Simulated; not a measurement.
# In4Br4, r2SCAN: a self-consistent calculation at fixed positions

Program: an electronic-structure code (development build), plane waves with its own PAW datasets. The cell is disordered. It was generated, and needn't be a real material.

## Input

Lengths are in Å, energies in eV and positions fractional. Keys for the starting density, mixing and convergence are left out.

```yaml
crystal:
  lattice:
    - [7.022466, 0.170256, 0.683599]
    - [-0.060479, 5.762627, 0.689404]
    - [-2.41839, -1.040346, 6.577277]
  atoms:
    - { symbol: In, position: [0.404636, 0.38076, 0.512967] }
    - { symbol: In, position: [0.133318, 0.761333, 0.012975] }
    - { symbol: In, position: [0.595768, 0.785483, 0.891575] }
    - { symbol: In, position: [0.916756, 0.138169, 0.290139] }
    - { symbol: Br, position: [0.937406, 0.627104, 0.548306] }
    - { symbol: Br, position: [0.533165, 0.870937, 0.36113] }
    - { symbol: Br, position: [0.398221, 0.292335, 0.970552] }
    - { symbol: Br, position: [0.866141, 0.166959, 0.743585] }
kpoints:
  mp_grid: { grid: [3, 3, 3], shift: [0.5, 0.5, 0.5] }
magnetization:
  spin_polarized: false
scf:
  occupations: { method: fermi_dirac }
  lower_state_search: "off"
hamiltonian:
  pseudopotentials: { kind: paw }
  xc: r2scan
basis:
  ecutwfc: 500
```

## Result

- Free energy: -33622.5848 eV per cell, -4202.8231 eV per atom (its zero depends on the PAW datasets)
- Energy extrapolated to zero smearing: -33622.5838 eV per cell
- Valence electrons: 80
- k-points at the start of the run: 14
- Spin: not polarised

Electrons near each atom are the smooth valence density's integral over a sphere (radii in Å: In 1.40, Br 1.40). The spheres may overlap, only waves up to 11 Å⁻¹ are summed, and the values aren't ionic charges.

| Atom | Electrons |
|---|---|
| In 1 | 11.19 |
| In 2 | 11.19 |
| In 3 | 11.19 |
| In 4 | 11.17 |
| Br 5 | 6.04 |
| Br 6 | 6.05 |
| Br 7 | 6.03 |
| Br 8 | 6.04 |

Long-wave Fourier components of the smooth valence density, as the integral over the cell of the density times exp(-iG·r), in electrons:

| h k l | d, Å | Re | Im |
|---|---|---|---|
| 0 0 1 | 6.851 | 2.02 | 0.50 |
| 1 0 0 | 6.827 | -2.35 | 1.69 |
| 0 1 0 | 5.800 | 3.47 | 3.49 |
| 1 0 -1 | 5.594 | 2.98 | 2.51 |
| 0 1 -1 | 4.486 | 12.8 | 22.3 |
| 1 1 0 | 4.459 | 6.46 | 8.30 |
| 1 -1 0 | 4.382 | 6.19 | 11.3 |
| 0 1 1 | 4.370 | 2.49 | 8.72 |
| 1 0 1 | 4.321 | -0.69 | -10.7 |
| 1 1 -1 | 4.101 | 4.04 | 4.12 |
| 1 -1 -1 | 3.956 | -9.97 | -4.45 |
| 1 -1 1 | 3.474 | -3.64 | 0.24 |
| 1 1 1 | 3.456 | 0.40 | -10.8 |
| 1 0 -2 | 3.429 | -3.38 | -7.45 |

This state isn't known to be the ground state.
